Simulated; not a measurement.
# O4TbBi2I, PBE: a self-consistent calculation at fixed positions

Program: an electronic-structure code (development build), plane waves with its own PAW datasets. The cell is strained, with displaced atoms. It was generated, and needn't be a real material.

## Input

Lengths are in Å, energies in eV and positions fractional. Keys for the starting density, mixing and convergence are left out.

```yaml
crystal:
  lattice:
    - [4.038555, 0.006102, -0.006994]
    - [0.006102, 4.033419, -0.018867]
    - [-0.017108, -0.046153, 9.936688]
  atoms:
    - { symbol: O, position: [0.505695, 0.004944, 0.857553] }
    - { symbol: O, position: [0.002074, 0.492752, 0.851459] }
    - { symbol: O, position: [0.501803, 0.018036, 0.149519] }
    - { symbol: O, position: [0.011144, 0.505541, 0.147376] }
    - { symbol: Tb, position: [0.001085, 0.010271, 0.000581] }
    - { symbol: Bi, position: [0.505638, 0.504934, 0.73895] }
    - { symbol: Bi, position: [0.484473, 0.500354, 0.256836] }
    - { symbol: I, position: [0.986618, 0.999412, 0.499053] }
kpoints:
  mp_grid: { grid: [5, 5, 2], shift: [0.0, 0.5, 0.5] }
magnetization:
  spin_polarized: false
scf:
  occupations: { method: fermi_dirac }
  lower_state_search: "off"
hamiltonian:
  pseudopotentials: { kind: paw }
  xc: pbe
basis:
  ecutwfc: 420
```

## Result

- Free energy: -44518.5680 eV per cell, -5564.8210 eV per atom (its zero depends on the PAW datasets)
- Energy extrapolated to zero smearing: -44518.1960 eV per cell
- Valence electrons: 90
- k-points at the start of the run: 25
- Spin: not polarised

Electrons near each atom are the smooth valence density's integral over a sphere (radii in Å: O 0.95, Tb 1.40, Bi 1.40, I 1.40). The spheres may overlap, only waves up to 11 Å⁻¹ are summed, and the values aren't ionic charges.

| Atom | Electrons |
|---|---|
| O 1 | 5.60 |
| O 2 | 5.61 |
| O 3 | 5.62 |
| O 4 | 5.63 |
| Tb 5 | 16.70 |
| Bi 6 | 12.59 |
| Bi 7 | 12.66 |
| I 8 | 15.10 |

Long-wave Fourier components of the smooth valence density, as its integral over the cell times exp(-iG·r), in electrons:

| h k l | d, Å | Re | Im |
|---|---|---|---|
| 0 0 1 | 9.936 | 14.4 | -0.32 |
| 0 0 2 | 4.968 | 0.60 | -0.42 |
| 1 0 0 | 4.038 | 6.51 | 0.16 |
| 0 1 0 | 4.033 | 6.45 | -1.32 |
| 0 1 -1 | 3.749 | 2.97 | -1.18 |
| 1 0 -1 | 3.746 | 4.13 | -1.23 |
| 1 0 1 | 3.737 | 1.01 | -1.16 |
| 0 1 1 | 3.725 | 2.42 | -1.64 |
| 0 0 3 | 3.312 | -13.5 | 0.29 |
| 0 1 -2 | 3.146 | 39.0 | -1.42 |
| 1 0 -2 | 3.139 | 38.8 | 1.00 |
| 1 0 2 | 3.128 | 38.1 | 1.68 |
| 0 1 2 | 3.117 | 38.8 | -0.20 |
| 1 1 0 | 2.858 | 18.1 | 1.41 |

This state isn't known to be the ground state.
